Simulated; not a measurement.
# Sb2Au2Na4, a composed functional: a self-consistent calculation at fixed positions

Program: an electronic-structure code (development build), plane waves with its own PAW datasets. The cell is strained, with displaced atoms. It was generated, and needn't be a real material.

## Input

Lengths are in Å, energies in eV and positions fractional. Keys for the starting density, mixing and convergence are left out.

```yaml
crystal:
  lattice:
    - [4.508412, 3.667574, 0.012692]
    - [4.528229, -3.69189, 0.013163]
    - [-0.016276, 0.000364, -5.669961]
  atoms:
    - { symbol: Sb, position: [0.218022, 0.808371, 0.773763] }
    - { symbol: Sb, position: [0.801258, 0.178693, 0.230017] }
    - { symbol: Au, position: [0.530539, 0.458401, 0.969994] }
    - { symbol: Au, position: [0.493241, 0.532137, 0.49928] }
    - { symbol: Na, position: [0.659798, 0.971336, 0.749804] }
    - { symbol: Na, position: [0.333194, 0.039175, 0.247279] }
    - { symbol: Na, position: [0.998992, 0.664559, 0.201451] }
    - { symbol: Na, position: [0.999247, 0.356917, 0.710389] }
kpoints:
  mp_grid: { grid: [3, 3, 3], shift: [0.0, 0.0, 0.0] }
magnetization:
  spin_polarized: false
scf:
  occupations: { method: tetrahedron }
  lower_state_search: "off"
hamiltonian:
  pseudopotentials: { kind: paw }
  xc: { exchange: { slater: 0.62, pbe: 0.38 }, correlation: vwn5 }
basis:
  ecutwfc: 420
```

## Result

- Free energy: -44765.9907 eV per cell, -5595.7488 eV per atom (its zero depends on the PAW datasets)
- Valence electrons: 104
- k-points at the start of the run: 14
- Spin: not polarised

Electrons near each atom are the smooth valence density's integral over a sphere (radii in Å: Sb 1.40, Au 1.40, Na 1.40). The spheres may overlap, only waves up to 11 Å⁻¹ are summed, and the values aren't ionic charges.

| Atom | Electrons |
|---|---|
| Sb 1 | 13.33 |
| Sb 2 | 13.32 |
| Au 3 | 18.00 |
| Au 4 | 17.92 |
| Na 5 | 8.33 |
| Na 6 | 8.32 |
| Na 7 | 8.31 |
| Na 8 | 8.30 |

Long-wave Fourier components of the smooth valence density, as the integral over the cell of the density times exp(-iG·r), in electrons:

| h k l | d, Å | Re | Im |
|---|---|---|---|
| 0 1 0 | 5.721 | -15.4 | -0.45 |
| 1 0 0 | 5.691 | -18.4 | 1.96 |
| 0 0 1 | 5.670 | 3.77 | 3.09 |
| 1 1 0 | 4.518 | 34.2 | -1.17 |
| 0 1 -1 | 4.035 | 12.5 | 1.13 |
| 1 0 -1 | 4.024 | -6.27 | 6.92 |
| 0 1 1 | 4.020 | -8.98 | -7.11 |
| 1 0 1 | 4.010 | 9.45 | -1.14 |
| 1 -1 0 | 3.680 | -3.53 | -1.90 |
| 1 1 -1 | 3.543 | -1.08 | 4.34 |
| 1 1 1 | 3.524 | 6.09 | 7.71 |
| 1 -1 1 | 3.087 | -14.0 | -11.9 |
| 1 -1 -1 | 3.087 | 7.92 | -10.5 |
| 0 2 0 | 2.861 | 15.6 | 0.10 |

This state isn't known to be the ground state.
